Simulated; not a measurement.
# Ag2Cd2, r2SCAN: a self-consistent calculation at fixed positions

Program: an electronic-structure code (development build), plane waves with its own PAW datasets. The cell is strained, with displaced atoms. It was generated, and needn't be a real material.

## Input

Lengths are in Å, energies in eV and positions fractional. Keys for the starting density, mixing and convergence are left out.

```yaml
crystal:
  lattice:
    - [3.31213, 0.012203, -3.353414]
    - [-0.008147, 3.359972, -0.02035]
    - [3.331878, -0.028497, 3.373162]
  atoms:
    - { symbol: Ag, position: [0.029873, 0.979358, 0.033848] }
    - { symbol: Ag, position: [0.47087, 0.993312, 0.507173] }
    - { symbol: Cd, position: [0.062007, 0.437445, 0.472129] }
    - { symbol: Cd, position: [0.529499, 0.465678, 0.95108] }
kpoints:
  mp_grid: { grid: [4, 5, 4], shift: [0.5, 0.0, 0.5] }
magnetization:
  spin_polarized: false
scf:
  occupations: { method: fermi_dirac }
  lower_state_search: "off"
hamiltonian:
  pseudopotentials: { kind: paw }
  xc: r2scan
basis:
  ecutwfc: 500
```

## Result

- Free energy: -31743.7697 eV per cell, -7935.9424 eV per atom (its zero depends on the PAW datasets)
- Energy extrapolated to zero smearing: -31743.7589 eV per cell
- Valence electrons: 78
- k-points at the start of the run: 40
- Spin: not polarised

Electrons near each atom are the smooth valence density's integral over a sphere (radii in Å: Ag 1.40, Cd 1.40). The spheres may overlap, only waves up to 11 Å⁻¹ are summed, and the values aren't ionic charges.

| Atom | Electrons |
|---|---|
| Ag 1 | 18.14 |
| Ag 2 | 18.24 |
| Cd 3 | 18.93 |
| Cd 4 | 18.80 |

Long-wave Fourier components of the smooth valence density, as its integral over the cell times exp(-iG·r), in electrons:

| h k l | d, Å | Re | Im |
|---|---|---|---|
| 0 0 1 | 4.741 | -0.87 | -0.50 |
| 1 0 0 | 4.713 | -0.98 | -9.15 |
| 1 0 -1 | 3.363 | 1.99 | 18.1 |
| 0 1 0 | 3.360 | -0.29 | -6.31 |
| 1 0 1 | 3.322 | -2.38 | -2.12 |
| 0 1 -1 | 2.757 | -0.89 | 6.85 |
| 1 1 0 | 2.742 | 0.28 | -2.98 |
| 1 -1 0 | 2.729 | 2.21 | -1.37 |
| 0 1 1 | 2.726 | -0.34 | -0.45 |
| 1 1 -1 | 2.391 | 42.0 | -0.62 |
| 0 0 2 | 2.370 | 39.0 | 5.05 |
| 1 -1 1 | 2.368 | 39.2 | -11.6 |
| 1 -1 -1 | 2.363 | 34.9 | -15.4 |
| 1 1 1 | 2.357 | 41.1 | 4.71 |

This state isn't known to be the ground state.
